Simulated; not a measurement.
# Si2La2Ni2, LDA: a self-consistent calculation at fixed positions

Program: an electronic-structure code (development build), plane waves with its own PAW datasets. The cell is a known structure type with other elements put in, at an estimated volume. It was generated, and needn't be a real material.

## Input

Lengths are in Å, energies in eV and positions fractional. Keys for the starting density, mixing and convergence are left out.

```yaml
crystal:
  lattice:
    - [4.160917, 0.0, 0.0]
    - [0.0, 4.160917, 0.0]
    - [0.0, 0.0, 6.993819]
  atoms:
    - { symbol: Si, position: [0.25, 0.25, 0.175] }
    - { symbol: Si, position: [0.75, 0.75, 0.825] }
    - { symbol: La, position: [0.25, 0.25, 0.679] }
    - { symbol: La, position: [0.75, 0.75, 0.321] }
    - { symbol: Ni, position: [0.75, 0.25, 0.0] }
    - { symbol: Ni, position: [0.25, 0.75, 0.0] }
kpoints:
  mp_grid: { grid: [4, 4, 3], shift: [0.0, 0.0, 0.5] }
magnetization:
  spin_polarized: false
scf:
  occupations: { method: fermi_dirac }
  lower_state_search: "off"
hamiltonian:
  pseudopotentials: { kind: paw }
  xc: lda
basis:
  ecutwfc: 420
```

## Result

- Free energy: -24920.5905 eV per cell, -4153.4317 eV per atom (its zero depends on the PAW datasets)
- Energy extrapolated to zero smearing: -24920.4870 eV per cell
- Valence electrons: 66
- k-points at the start of the run: 12
- Spin: not polarised

Electrons near each atom are the smooth valence density's integral over a sphere (radii in Å: Si 1.40, La 1.40, Ni 1.38). The spheres may overlap, only waves up to 11 Å⁻¹ are summed, and the values aren't ionic charges.

| Atom | Electrons |
|---|---|
| Si 1 | 3.48 |
| Si 2 | 3.48 |
| La 3 | 8.31 |
| La 4 | 8.31 |
| Ni 5 | 17.84 |
| Ni 6 | 17.84 |

Long-wave Fourier components of the smooth valence density, as the integral over the cell of the density times exp(-iG·r), in electrons:

| h k l | d, Å | Re | Im |
|---|---|---|---|
| 0 0 1 | 6.994 | 29.4 | 0.00 |
| 0 1 1 | 3.576 | 6.45 | 0.00 |
| 0 1 -1 | 3.576 | -6.45 | 0.00 |
| 1 0 1 | 3.576 | 6.45 | 0.00 |
| 1 0 -1 | 3.576 | -6.45 | 0.00 |
| 0 0 2 | 3.497 | 20.5 | 0.00 |
| 1 1 0 | 2.942 | 17.2 | 0.00 |
| 1 -1 0 | 2.942 | -17.2 | 0.00 |
| 1 1 1 | 2.712 | 28.1 | 0.00 |
| 1 1 -1 | 2.712 | 28.1 | 0.00 |
| 1 -1 1 | 2.712 | -28.1 | 0.00 |
| 1 -1 -1 | 2.712 | -28.1 | 0.00 |
| 0 1 2 | 2.677 | -6.10 | 0.00 |
| 0 1 -2 | 2.677 | 6.10 | 0.00 |

This state isn't known to be the ground state. Spin polarisation was switched off, and a magnetic state may lie much lower.
